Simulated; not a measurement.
# Na4Cr4Se8, PBE: a self-consistent calculation at fixed positions

Program: an electronic-structure code (development build), plane waves with its own PAW datasets. The cell is a crystal's, with a point defect. It was generated, and needn't be a real material.

## Input

Lengths are in Å, energies in eV and positions fractional. Keys for the starting density, mixing and convergence are left out.

```yaml
crystal:
  lattice:
    - [5.79756, 3.306012, -0.025221]
    - [-3.718055, 6.357438, 0.192465]
    - [1.821901, 1.240552, 6.578035]
  atoms:
    - { symbol: Na, position: [0.027536, 0.253225, 0.497909] }
    - { symbol: Na, position: [0.00627, 0.75526, 0.504639] }
    - { symbol: Na, position: [0.508056, 0.499429, 0.510664] }
    - { symbol: Cr, position: [0.504555, 0.989453, 0.508618] }
    - { symbol: Cr, position: [0.992886, 0.997776, 0.991306] }
    - { symbol: Na, position: [0.979437, 0.496958, 0.001928] }
    - { symbol: Cr, position: [0.514288, 0.744681, 0.003155] }
    - { symbol: Cr, position: [0.506063, 0.245844, 0.98747] }
    - { symbol: Se, position: [0.22918, 0.245555, 0.807123] }
    - { symbol: Se, position: [0.242874, 0.767394, 0.794226] }
    - { symbol: Se, position: [0.75176, 0.996632, 0.797529] }
    - { symbol: Se, position: [0.725037, 0.497067, 0.80122] }
    - { symbol: Se, position: [0.240524, 0.492386, 0.207058] }
    - { symbol: Se, position: [0.271544, 0.003819, 0.210367] }
    - { symbol: Se, position: [0.784564, 0.237842, 0.189377] }
    - { symbol: Se, position: [0.761841, 0.763267, 0.200684] }
kpoints:
  mp_grid: { grid: [3, 3, 3], shift: [0.0, 0.0, 0.5] }
magnetization:
  spin_polarized: false
scf:
  occupations: { method: fermi_dirac }
  lower_state_search: "off"
hamiltonian:
  pseudopotentials: { kind: paw }
  xc: pbe
basis:
  ecutwfc: 420
```

## Result

- Free energy: -63212.5733 eV per cell, -3950.7858 eV per atom (its zero depends on the PAW datasets)
- Energy extrapolated to zero smearing: -63212.0584 eV per cell
- Valence electrons: 220
- k-points at the start of the run: 14
- Spin: not polarised

Electrons near each atom are the smooth valence density's integral over a sphere (radii in Å: Na 1.40, Cr 1.40, Se 1.40). The spheres may overlap, only waves up to 11 Å⁻¹ are summed, and the values aren't ionic charges.

| Atom | Electrons |
|---|---|
| Na 1 | 8.35 |
| Na 2 | 8.30 |
| Na 3 | 8.28 |
| Cr 4 | 12.71 |
| Cr 5 | 13.49 |
| Na 6 | 8.84 |
| Cr 7 | 13.23 |
| Cr 8 | 13.26 |
| Se 9 | 15.10 |
| Se 10 | 15.07 |
| Se 11 | 15.15 |
| Se 12 | 15.16 |
| Se 13 | 15.04 |
| Se 14 | 15.04 |
| Se 15 | 15.08 |
| Se 16 | 15.14 |

Long-wave Fourier components of the smooth valence density, as the integral over the cell of the density times exp(-iG·r), in electrons:

| h k l | d, Å | Re | Im |
|---|---|---|---|
| 0 1 0 | 7.357 | 13.4 | -0.30 |
| 0 0 1 | 6.580 | 44.4 | 2.48 |
| 1 0 0 | 6.336 | -5.34 | 1.93 |
| 1 0 1 | 5.509 | 0.43 | 2.46 |
| 0 1 1 | 5.038 | 0.30 | -2.30 |
| 1 -1 0 | 4.866 | 3.23 | 3.64 |
| 0 1 -1 | 4.781 | 0.67 | -3.56 |
| 1 1 0 | 4.738 | -2.53 | -3.61 |
| 1 1 1 | 4.454 | 9.17 | 6.12 |
| 1 -1 1 | 4.367 | 13.3 | 3.46 |
| 1 0 -1 | 3.982 | 2.33 | 8.80 |
| 0 2 0 | 3.678 | 0.52 | 5.22 |
| 1 -1 -1 | 3.576 | 1.42 | -2.64 |
| 1 1 -1 | 3.432 | 5.09 | -6.89 |

This state isn't known to be the ground state. Spin polarisation was switched off, and a magnetic state may lie much lower.
